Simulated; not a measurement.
# Br6Au2Rb2, a composed functional: a self-consistent calculation at fixed positions

Program: an electronic-structure code (development build), plane waves with its own PAW datasets. The cell is strained, with displaced atoms. It was generated, and needn't be a real material.

## Input

Lengths are in Å, energies in eV and positions fractional. Keys for the starting density, mixing and convergence are left out.

```yaml
crystal:
  lattice:
    - [-0.027542, 7.281017, -0.037503]
    - [3.21717, -3.681018, 5.563362]
    - [5.400934, 3.64862, -5.564219]
  atoms:
    - { symbol: Br, position: [0.305629, 0.217088, 0.621779] }
    - { symbol: Br, position: [0.723725, 0.801459, 0.369747] }
    - { symbol: Au, position: [0.013826, 0.030968, 0.99622] }
    - { symbol: Rb, position: [0.771305, 0.284101, 0.733528] }
    - { symbol: Rb, position: [0.246538, 0.724724, 0.258988] }
    - { symbol: Au, position: [0.492303, 0.498755, 0.499954] }
    - { symbol: Br, position: [0.279788, 0.245772, 0.170614] }
    - { symbol: Br, position: [0.183993, 0.731567, 0.826467] }
    - { symbol: Br, position: [0.713812, 0.744795, 0.829734] }
    - { symbol: Br, position: [0.811046, 0.278858, 0.155999] }
kpoints:
  mp_grid: { grid: [2, 2, 1], shift: [0, 0, 0] }
magnetization:
  spin_polarized: false
scf:
  occupations: { method: fermi_dirac }
hamiltonian:
  pseudopotentials: { kind: paw }
  xc:
    exchange: pbe
    correlation: pbe
    exx: [{ coeff: 0.377, omega: 0.933 }, { coeff: 0.031 }]
basis:
  ecutwfc: 420
```

## Result

The hybrid ran on the mesh above. Its free energy and density were then corrected to a 3×3×3 mesh, by adding the change that a PBE run showed between the two meshes.

- Free energy: -49566.9454 eV per cell, -4956.6945 eV per atom (its zero depends on the PAW datasets)
- Valence electrons: 98
- k-points at the start of the run: 4
- Spin: not polarised

Electrons near each atom are the smooth valence density's integral over a sphere (radii in Å: Br 1.40, Au 1.40, Rb 1.40). The spheres may overlap, only waves up to 11 Å⁻¹ are summed, and the values aren't ionic charges.

| Atom | Electrons |
|---|---|
| Br 1 | 6.29 |
| Br 2 | 6.15 |
| Au 3 | 17.78 |
| Rb 4 | 7.45 |
| Rb 5 | 7.44 |
| Au 6 | 17.98 |
| Br 7 | 6.11 |
| Br 8 | 6.01 |
| Br 9 | 6.03 |
| Br 10 | 6.06 |

Long-wave Fourier components of the smooth valence density, as its integral over the cell times exp(-iG·r), in electrons:

| h k l | d, Å | Re | Im |
|---|---|---|---|
| 0 0 1 | 7.463 | 2.20 | 0.50 |
| 0 1 0 | 6.165 | -1.73 | -3.32 |
| 1 -1 1 | 6.115 | -0.35 | 1.11 |
| 1 0 0 | 6.058 | 0.14 | -1.97 |
| 0 1 -1 | 5.545 | 27.3 | -2.33 |
| 1 -1 0 | 5.542 | 28.4 | 1.87 |
| 1 0 1 | 5.490 | 28.5 | 0.14 |
| 0 1 1 | 4.226 | 28.7 | -2.95 |
| 1 -1 2 | 4.194 | 35.3 | 3.98 |
| 1 0 -1 | 4.180 | 37.3 | -0.91 |
| 0 0 2 | 3.731 | 8.90 | -0.24 |
| 1 -2 1 | 3.703 | 28.5 | 3.37 |
| 1 -1 -1 | 3.669 | -8.49 | 1.07 |
| 1 1 0 | 3.662 | 27.6 | -3.13 |

This state isn't known to be the ground state.
